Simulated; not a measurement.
# Zn4Th, HSE06 with spin-orbit coupling: a self-consistent calculation at fixed positions

Program: an electronic-structure code (development build), plane waves with its own PAW datasets. The cell is strained, with displaced atoms. It was generated, and needn't be a real material.

## Input

Lengths are in Å, energies in eV and positions fractional. Keys for the starting density, mixing and convergence are left out.

```yaml
crystal:
  lattice:
    - [-0.003826, 4.273736, -0.022997]
    - [4.302228, -0.003826, 0.012691]
    - [2.133817, 2.162831, -5.18111]
  atoms:
    - { symbol: Zn, position: [0.736443, 0.218503, 0.522597] }
    - { symbol: Zn, position: [0.223584, 0.747627, 0.470609] }
    - { symbol: Zn, position: [0.377249, 0.345714, 0.24179] }
    - { symbol: Zn, position: [0.574138, 0.633439, 0.788024] }
    - { symbol: Th, position: [0.997071, 0.97978, 0.989557] }
kpoints:
  mp_grid: { grid: [3, 3, 2], shift: [0, 0, 0] }
magnetization:
  noncollinear: true
  spin_orbit: true
scf:
  occupations: { method: fermi_dirac }
hamiltonian:
  pseudopotentials: { kind: paw_fr }
  xc: hse06
basis:
  ecutwfc: 420
```

## Result

The hybrid ran on the mesh above. Its free energy and density were then corrected to a 5×5×4 mesh, by adding the change that a PBE run showed between the two meshes.

- Free energy: -26543.0698 eV per cell, -5308.6140 eV per atom (its zero depends on the PAW datasets)
- Valence electrons: 60
- k-points at the start of the run: 10
- Spin: spinor wavefunctions, with every site's spin moment under 0.01 μB

Electrons near each atom are the smooth valence density's integral over a sphere (radii in Å: Zn 1.40, Th 1.40). The spheres may overlap, only waves up to 11 Å⁻¹ are summed, and the values aren't ionic charges.

| Atom | Electrons |
|---|---|
| Zn 1 | 11.39 |
| Zn 2 | 11.38 |
| Zn 3 | 11.56 |
| Zn 4 | 11.53 |
| Th 5 | 8.37 |

Long-wave Fourier components of the smooth valence density, as the integral over the cell of the density times exp(-iG·r), in electrons:

| h k l | d, Å | Re | Im |
|---|---|---|---|
| 0 0 1 | 5.176 | -9.79 | -0.20 |
| 0 1 0 | 3.981 | -4.29 | 0.17 |
| 1 0 1 | 3.965 | -11.4 | -0.87 |
| 0 1 1 | 3.964 | -9.59 | 1.80 |
| 1 0 0 | 3.935 | -8.93 | -2.21 |
| 1 -1 0 | 3.035 | 3.04 | 0.70 |
| 1 1 1 | 3.029 | 4.01 | -1.37 |
| 0 1 -1 | 2.700 | 9.72 | 1.56 |
| 1 0 2 | 2.699 | 18.3 | 1.06 |
| 0 1 2 | 2.684 | 4.86 | -0.53 |
| 1 0 -1 | 2.671 | 11.7 | 1.82 |
| 1 -1 1 | 2.631 | 15.4 | 0.50 |
| 1 1 2 | 2.618 | 20.7 | 4.91 |
| 1 1 0 | 2.611 | 18.5 | 4.12 |

This state isn't known to be the ground state.
